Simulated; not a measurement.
# I, a composed functional: a self-consistent calculation at fixed positions

Program: an electronic-structure code (development build), plane waves with its own PAW datasets. The cell is a known structure type with other elements put in, then strained and with its atoms displaced. It was generated, and needn't be a real material.

## Input

Lengths are in Å, energies in eV and positions fractional. Keys for the starting density, mixing and convergence are left out.

```yaml
crystal:
  lattice:
    - [-2.186672, 2.187317, 2.187244]
    - [2.186335, -2.189239, 2.188829]
    - [2.186929, 2.189496, -2.189166]
  atoms:
    - { symbol: I, position: [0.018767, 0.036803, 0.019215] }
kpoints:
  mp_grid: { grid: [4, 4, 4], shift: [0, 0, 0] }
magnetization:
  spin_polarized: false
scf:
  occupations: { method: fermi_dirac }
hamiltonian:
  pseudopotentials: { kind: paw }
  xc: { preset: r2scan0, exx: 0.143 }
basis:
  ecutwfc: 500
```

## Result

The hybrid ran on the mesh above. Its free energy and density were then corrected to a 6×6×6 mesh, by adding the change that an r2SCAN run showed between the two meshes.

- Free energy: -7527.3204 eV per cell, -7527.3204 eV per atom (its zero depends on the PAW datasets)
- Valence electrons: 17
- k-points at the start of the run: 36
- Spin: not polarised

Electrons near each atom are the smooth valence density's integral over a sphere (radii in Å: I 1.40). The spheres may overlap, only waves up to 11 Å⁻¹ are summed, and the values aren't ionic charges.

| Atom | Electrons |
|---|---|
| I 1 | 14.85 |

Long-wave Fourier components of the smooth valence density, as its integral over the cell times exp(-iG·r), in electrons:

| h k l | d, Å | Re | Im |
|---|---|---|---|
| 0 1 -1 | 3.096 | 10.2 | -1.13 |
| 0 0 1 | 3.094 | 10.2 | -1.24 |
| 1 0 -1 | 3.094 | 10.3 | 0.03 |
| 1 -1 0 | 3.093 | 10.2 | 1.16 |
| 1 0 0 | 3.093 | 10.2 | -1.21 |
| 0 1 0 | 3.093 | 10.0 | -2.36 |
| 1 -1 1 | 2.188 | 7.23 | -0.05 |
| 1 1 -1 | 2.188 | 7.04 | -1.64 |
| 1 -1 -1 | 2.187 | 7.02 | 1.68 |
| 0 1 -2 | 1.787 | 5.54 | 0.06 |
| 1 1 -2 | 1.787 | 5.51 | -0.59 |
| 1 -2 1 | 1.787 | 5.40 | 1.23 |
| 0 2 -1 | 1.787 | 5.22 | -1.86 |
| 1 0 -2 | 1.786 | 5.49 | 0.68 |

This state isn't known to be the ground state.
